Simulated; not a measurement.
# Zr4Ru8, r2SCAN: a self-consistent calculation at fixed positions

Program: an electronic-structure code (development build), plane waves with its own PAW datasets. The cell is strained, with displaced atoms. It was generated, and needn't be a real material.

## Input

Lengths are in Å, energies in eV and positions fractional. Keys for the starting density, mixing and convergence are left out.

```yaml
crystal:
  lattice:
    - [5.293512, -0.066428, -0.050331]
    - [-2.704284, 4.486564, 0.03713]
    - [-0.083303, 0.022866, 8.812402]
  atoms:
    - { symbol: Zr, position: [0.312535, 0.667713, 0.053914] }
    - { symbol: Zr, position: [0.673619, 0.341904, 0.560556] }
    - { symbol: Zr, position: [0.324416, 0.670904, 0.428907] }
    - { symbol: Zr, position: [0.659056, 0.324066, 0.947183] }
    - { symbol: Ru, position: [0.84554, 0.671572, 0.247174] }
    - { symbol: Ru, position: [0.173426, 0.827657, 0.744036] }
    - { symbol: Ru, position: [0.344607, 0.176953, 0.241082] }
    - { symbol: Ru, position: [0.177394, 0.344316, 0.752914] }
    - { symbol: Ru, position: [0.827981, 0.16898, 0.249454] }
    - { symbol: Ru, position: [0.665491, 0.823031, 0.740098] }
    - { symbol: Ru, position: [0.987966, 0.993483, 0.989039] }
    - { symbol: Ru, position: [0.998138, 0.99719, 0.51062] }
kpoints:
  mp_grid: { grid: [4, 4, 2], shift: [0.0, 0.0, 0.0] }
magnetization:
  spin_polarized: false
scf:
  occupations: { method: fermi_dirac }
  lower_state_search: "off"
hamiltonian:
  pseudopotentials: { kind: paw }
  xc: r2scan
basis:
  ecutwfc: 500
```

## Result

- Free energy: -63909.8039 eV per cell, -5325.8170 eV per atom (its zero depends on the PAW datasets)
- Energy extrapolated to zero smearing: -63909.5830 eV per cell
- Valence electrons: 176
- k-points at the start of the run: 20
- Spin: not polarised

Electrons near each atom are the smooth valence density's integral over a sphere (radii in Å: Zr 1.40, Ru 1.40). The spheres may overlap, only waves up to 11 Å⁻¹ are summed, and the values aren't ionic charges.

| Atom | Electrons |
|---|---|
| Zr 1 | 9.92 |
| Zr 2 | 9.90 |
| Zr 3 | 9.89 |
| Zr 4 | 9.92 |
| Ru 5 | 15.29 |
| Ru 6 | 15.32 |
| Ru 7 | 15.26 |
| Ru 8 | 15.34 |
| Ru 9 | 15.25 |
| Ru 10 | 15.36 |
| Ru 11 | 15.24 |
| Ru 12 | 15.26 |

Long-wave Fourier components of the smooth valence density, as the integral over the cell of the density times exp(-iG·r), in electrons:

| h k l | d, Å | Re | Im |
|---|---|---|---|
| 0 0 1 | 8.811 | 0.58 | 1.28 |
| 1 -1 0 | 4.601 | 18.2 | -1.17 |
| 1 0 0 | 4.499 | 20.8 | -0.19 |
| 0 1 0 | 4.452 | 18.9 | 1.66 |
| 0 0 2 | 4.406 | -25.8 | -3.26 |
| 1 -1 -1 | 4.110 | 11.6 | -3.61 |
| 1 -1 1 | 4.047 | -12.3 | 2.93 |
| 1 0 -1 | 4.029 | -11.7 | -1.24 |
| 1 0 1 | 3.985 | 11.0 | -0.29 |
| 0 1 1 | 3.982 | -12.1 | -1.19 |
| 0 1 -1 | 3.966 | 11.9 | -2.25 |
| 1 -1 -2 | 3.212 | 3.83 | 0.48 |
| 1 0 -2 | 3.169 | 1.49 | 1.36 |
| 1 -1 2 | 3.152 | -1.25 | -1.40 |

This state isn't known to be the ground state.
